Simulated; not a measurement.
# S6PdMo2, PBE: a self-consistent calculation at fixed positions

Program: an electronic-structure code (development build), plane waves with its own PAW datasets. The cell is a known structure type with other elements put in, at an estimated volume. It was generated, and needn't be a real material.

## Input

Lengths are in Å, energies in eV and positions fractional. Keys for the starting density, mixing and convergence are left out.

```yaml
crystal:
  lattice:
    - [0.0, 3.241324, 0.0]
    - [5.838246, -1.620662, 0.0]
    - [-1.557876, 1.620662, -8.901901]
  atoms:
    - { symbol: S, position: [0.01129, 0.78154, 0.75896] }
    - { symbol: S, position: [0.98871, 0.21846, 0.24104] }
    - { symbol: Pd, position: [0.0, 0.0, 0.0] }
    - { symbol: S, position: [0.78096, 0.68914, 0.12722] }
    - { symbol: S, position: [0.21904, 0.31086, 0.87278] }
    - { symbol: Mo, position: [0.31514, 0.92395, 0.29367] }
    - { symbol: Mo, position: [0.68486, 0.07605, 0.70633] }
    - { symbol: S, position: [0.34127, 0.22245, 0.53991] }
    - { symbol: S, position: [0.65873, 0.77755, 0.46009] }
kpoints:
  mp_grid: { grid: [6, 3, 2], shift: [0.5, 0.5, 0.0] }
magnetization:
  spin_polarized: false
scf:
  occupations: { method: cold, width: 0.138 }
  lower_state_search: "off"
hamiltonian:
  pseudopotentials: { kind: paw }
  xc: pbe
total_charge: -2
basis:
  ecutwfc: 420
```

## Result

- Free energy: -22280.4073 eV per cell, -2475.6008 eV per atom (its zero depends on the PAW datasets)
- Energy extrapolated to zero smearing: -22280.4061 eV per cell
- Valence electrons: 84
- k-points at the start of the run: 18
- Spin: not polarised

Electrons near each atom are the smooth valence density's integral over a sphere (radii in Å: S 1.32, Pd 1.40, Mo 1.40). The spheres may overlap, only waves up to 11 Å⁻¹ are summed, and the values aren't ionic charges.

| Atom | Electrons |
|---|---|
| S 1 | 5.55 |
| S 2 | 5.55 |
| Pd 3 | 17.73 |
| S 4 | 5.54 |
| S 5 | 5.54 |
| Mo 6 | 12.91 |
| Mo 7 | 12.91 |
| S 8 | 5.50 |
| S 9 | 5.50 |

Long-wave Fourier components of the smooth valence density, as its integral over the cell times exp(-iG·r), in electrons:

| h k l | d, Å | Re | Im |
|---|---|---|---|
| 0 0 1 | 8.902 | 7.64 | 0.00 |
| 0 1 0 | 5.751 | 36.4 | 0.00 |
| 0 1 -1 | 5.262 | -3.08 | 0.00 |
| 0 1 1 | 4.490 | 14.8 | 0.00 |
| 0 0 2 | 4.451 | -4.38 | 0.00 |
| 0 1 -2 | 3.856 | 1.11 | 0.00 |
| 0 1 2 | 3.259 | -2.49 | 0.00 |
| 1 0 0 | 3.098 | 9.08 | 0.00 |
| 1 -1 1 | 3.098 | 9.08 | 0.00 |
| 1 0 1 | 3.049 | 8.70 | 0.00 |
| 1 -1 0 | 3.049 | 8.71 | 0.00 |
| 0 0 3 | 2.967 | 14.3 | 0.00 |
| 0 2 -1 | 2.886 | 3.06 | 0.00 |
| 0 2 0 | 2.875 | 7.23 | 0.00 |

This state isn't known to be the ground state.
